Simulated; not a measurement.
# Lu2V2O8, r2SCAN: a self-consistent calculation at fixed positions

Program: an electronic-structure code (development build), plane waves with its own PAW datasets. The cell matches entry 9013523 of the Crystallography Open Database, at 0.974 times its volume per atom.

## Input

Lengths are in Å, energies in eV and positions fractional. Keys for the starting density, mixing and convergence are left out.

```yaml
crystal:
  lattice:
    - [-3.48573546, 3.48573546, 3.1043066]
    - [3.48573546, -3.48573546, 3.1043066]
    - [3.48573546, 3.48573546, -3.1043066]
  atoms:
    - { symbol: Lu, position: [0.875, 0.125, 0.75] }
    - { symbol: Lu, position: [0.125, 0.875, 0.25] }
    - { symbol: V, position: [0.625, 0.375, 0.25] }
    - { symbol: V, position: [0.375, 0.625, 0.75] }
    - { symbol: O, position: [0.6449, 0.2076, 0.4373] }
    - { symbol: O, position: [0.2076, 0.2703, 0.5627] }
    - { symbol: O, position: [0.2703, 0.2076, 0.0627] }
    - { symbol: O, position: [0.2076, 0.6449, 0.9373] }
    - { symbol: O, position: [0.3551, 0.7924, 0.5627] }
    - { symbol: O, position: [0.7924, 0.3551, 0.0627] }
    - { symbol: O, position: [0.7297, 0.7924, 0.9373] }
    - { symbol: O, position: [0.7924, 0.7297, 0.4373] }
kpoints:
  mp_grid: { grid: [4, 4, 4], shift: [0.0, 0.0, 0.0] }
magnetization:
  spin_polarized: false
scf:
  occupations: { method: fermi_dirac }
  lower_state_search: "off"
hamiltonian:
  pseudopotentials: { kind: paw }
  xc: r2scan
basis:
  ecutwfc: 500
```

## Result

- Free energy: -39888.1427 eV per cell, -3324.0119 eV per atom (its zero depends on the PAW datasets)
- Energy extrapolated to zero smearing: -39888.1427 eV per cell
- Valence electrons: 124
- k-points at the start of the run: 13
- Spin: not polarised

Electrons near each atom are the smooth valence density's integral over a sphere (radii in Å: Lu 1.40, V 1.40, O 0.95). The spheres may overlap, only waves up to 11 Å⁻¹ are summed, and the values aren't ionic charges.

| Atom | Electrons |
|---|---|
| Lu 1 | 22.91 |
| Lu 2 | 22.91 |
| V 3 | 15.46 |
| V 4 | 15.46 |
| O 5 | 5.82 |
| O 6 | 5.82 |
| O 7 | 5.82 |
| O 8 | 5.82 |
| O 9 | 5.82 |
| O 10 | 5.82 |
| O 11 | 5.82 |
| O 12 | 5.82 |

Long-wave Fourier components of the smooth valence density, as its integral over the cell times exp(-iG·r), in electrons:

| h k l | d, Å | Re | Im |
|---|---|---|---|
| 0 1 0 | 4.636 | 12.4 | 0.00 |
| 0 1 -1 | 4.636 | -12.4 | 0.00 |
| 1 0 0 | 4.636 | 12.4 | 0.00 |
| 1 0 -1 | 4.636 | 12.4 | 0.00 |
| 1 -1 1 | 3.486 | -60.6 | 0.00 |
| 1 -1 -1 | 3.486 | 60.6 | 0.00 |
| 0 1 1 | 2.786 | 2.78 | 0.00 |
| 0 1 -2 | 2.786 | -2.78 | 0.00 |
| 1 0 1 | 2.786 | -2.78 | 0.00 |
| 1 0 -2 | 2.786 | -2.78 | 0.00 |
| 1 -2 0 | 2.786 | -2.78 | 0.00 |
| 1 -2 1 | 2.786 | -2.78 | 0.00 |
| 2 -1 0 | 2.786 | -2.78 | 0.00 |
| 2 -1 -1 | 2.786 | 2.78 | 0.00 |

This state isn't known to be the ground state.
